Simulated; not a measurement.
# Zn2S6Ag6, a composed functional: a self-consistent calculation at fixed positions

Program: an electronic-structure code (development build), plane waves with its own PAW datasets. The cell is a known structure type with other elements put in, then strained and with its atoms displaced. It was generated, and needn't be a real material.

## Input

Lengths are in Å, energies in eV and positions fractional. Keys for the starting density, mixing and convergence are left out.

```yaml
crystal:
  lattice:
    - [5.284532, 3.079913, 2.879345]
    - [-5.239304, 3.063351, 2.812732]
    - [0.008271, -6.099277, 2.798597]
  atoms:
    - { symbol: Zn, position: [0.013132, 0.993009, 0.997464] }
    - { symbol: Zn, position: [0.50071, 0.504458, 0.47196] }
    - { symbol: S, position: [0.589174, 0.252534, 0.287319] }
    - { symbol: S, position: [0.272415, 0.566902, 0.245452] }
    - { symbol: S, position: [0.245905, 0.277997, 0.595758] }
    - { symbol: S, position: [0.778452, 0.761397, 0.075263] }
    - { symbol: S, position: [0.745672, 0.067677, 0.775041] }
    - { symbol: S, position: [0.112839, 0.798103, 0.752937] }
    - { symbol: Ag, position: [0.45782, 0.289644, 0.930713] }
    - { symbol: Ag, position: [0.915764, 0.448682, 0.305931] }
    - { symbol: Ag, position: [0.27815, 0.937574, 0.471671] }
    - { symbol: Ag, position: [0.454486, 0.788277, 0.980182] }
    - { symbol: Ag, position: [0.764427, 0.969337, 0.425509] }
    - { symbol: Ag, position: [0.974301, 0.401792, 0.781544] }
kpoints:
  mp_grid: { grid: [3, 3, 3], shift: [0.5, 0.5, 0.5] }
magnetization:
  spin_polarized: false
scf:
  occupations: { method: fermi_dirac }
  lower_state_search: "off"
hamiltonian:
  pseudopotentials: { kind: paw }
  xc: { exchange: r2scan, correlation: pbesol }
basis:
  ecutwfc: 500
```

## Result

- Free energy: -57788.2269 eV per cell, -4127.7305 eV per atom (its zero depends on the PAW datasets)
- Energy extrapolated to zero smearing: -57788.1088 eV per cell
- Valence electrons: 174
- k-points at the start of the run: 14
- Spin: not polarised

Electrons near each atom are the smooth valence density's integral over a sphere (radii in Å: Zn 1.40, S 1.32, Ag 1.40). The spheres may overlap, only waves up to 11 Å⁻¹ are summed, and the values aren't ionic charges.

| Atom | Electrons |
|---|---|
| Zn 1 | 11.53 |
| Zn 2 | 11.62 |
| S 3 | 5.62 |
| S 4 | 5.49 |
| S 5 | 5.50 |
| S 6 | 5.57 |
| S 7 | 5.47 |
| S 8 | 5.43 |
| Ag 9 | 18.07 |
| Ag 10 | 18.09 |
| Ag 11 | 18.07 |
| Ag 12 | 18.20 |
| Ag 13 | 18.13 |
| Ag 14 | 18.00 |

Long-wave Fourier components of the smooth valence density, as its integral over the cell times exp(-iG·r), in electrons:

| h k l | d, Å | Re | Im |
|---|---|---|---|
| 1 0 0 | 6.271 | -3.01 | 0.81 |
| 0 0 1 | 6.198 | -1.77 | -1.76 |
| 0 1 0 | 6.195 | 3.14 | -4.85 |
| 1 0 -1 | 5.293 | -21.1 | -5.88 |
| 0 1 -1 | 5.279 | -15.5 | -0.27 |
| 1 -1 0 | 5.262 | -12.9 | 5.45 |
| 1 1 -1 | 4.052 | -0.52 | 4.31 |
| 1 -1 1 | 4.025 | 5.17 | 2.81 |
| 1 -1 -1 | 3.997 | 7.43 | 0.90 |
| 1 1 0 | 3.868 | 2.20 | -8.42 |
| 1 0 1 | 3.857 | 4.60 | -0.57 |
| 0 1 1 | 3.826 | 6.50 | 1.04 |
| 2 0 -1 | 3.224 | 37.9 | -14.2 |
| 2 -1 0 | 3.210 | -42.5 | 6.08 |

This state isn't known to be the ground state.
